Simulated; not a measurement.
# Ba2Sb2Lu2, PBE0: a self-consistent calculation at fixed positions

Program: an electronic-structure code (development build), plane waves with its own PAW datasets. The cell is a known structure type with other elements put in, at an estimated volume. It was generated, and needn't be a real material.

## Input

Lengths are in Å, energies in eV and positions fractional. Keys for the starting density, mixing and convergence are left out.

```yaml
crystal:
  lattice:
    - [5.217419, 0.0, 0.0]
    - [-2.60871, 4.518422, 0.0]
    - [0.0, 0.0, 9.601449]
  atoms:
    - { symbol: Ba, position: [0.0, 0.0, 0.0] }
    - { symbol: Ba, position: [0.0, 0.0, 0.5] }
    - { symbol: Sb, position: [0.6667, 0.3333, 0.25] }
    - { symbol: Sb, position: [0.3334, 0.6667, 0.75] }
    - { symbol: Lu, position: [0.3333, 0.6667, 0.25] }
    - { symbol: Lu, position: [0.6666, 0.3333, 0.75] }
kpoints:
  mp_grid: { grid: [3, 3, 1], shift: [0, 0, 0] }
magnetization:
  spin_polarized: false
scf:
  occupations: { method: cold, width: 0.0262 }
hamiltonian:
  pseudopotentials: { kind: paw }
  xc: pbe0
basis:
  ecutwfc: 420
```

## Result

The hybrid ran on the mesh above. Its free energy and density were then corrected to a 4×4×2 mesh, by adding the change that a PBE run showed between the two meshes.

- Free energy: -54345.3483 eV per cell, -9057.5581 eV per atom (its zero depends on the PAW datasets)
- Valence electrons: 100
- k-points at the start of the run: 4
- Spin: not polarised

Electrons near each atom are the smooth valence density's integral over a sphere (radii in Å: Ba 1.40, Sb 1.40, Lu 1.40). The spheres may overlap, only waves up to 11 Å⁻¹ are summed, and the values aren't ionic charges.

| Atom | Electrons |
|---|---|
| Ba 1 | 7.36 |
| Ba 2 | 7.36 |
| Sb 3 | 13.19 |
| Sb 4 | 13.19 |
| Lu 5 | 22.77 |
| Lu 6 | 22.77 |

Long-wave Fourier components of the smooth valence density, as its integral over the cell times exp(-iG·r), in electrons:

| h k l | d, Å | Re | Im |
|---|---|---|---|
| 0 0 2 | 4.801 | -53.4 | 0.00 |
| 0 1 0 | 4.518 | -20.5 | 0.00 |
| 1 0 0 | 4.518 | -20.5 | 0.00 |
| 1 -1 0 | 4.518 | -20.5 | 0.00 |
| 0 1 1 | 4.088 | 15.1 | 0.00 |
| 0 1 -1 | 4.088 | -15.1 | 0.00 |
| 1 0 1 | 4.088 | -15.1 | -0.02 |
| 1 0 -1 | 4.088 | 15.1 | 0.02 |
| 1 -1 1 | 4.088 | 15.1 | 0.02 |
| 1 -1 -1 | 4.088 | -15.1 | -0.02 |
| 0 1 2 | 3.290 | 35.4 | 0.00 |
| 0 1 -2 | 3.290 | 35.4 | 0.00 |
| 1 0 2 | 3.290 | 35.4 | 0.00 |
| 1 0 -2 | 3.290 | 35.4 | 0.00 |

This state isn't known to be the ground state.
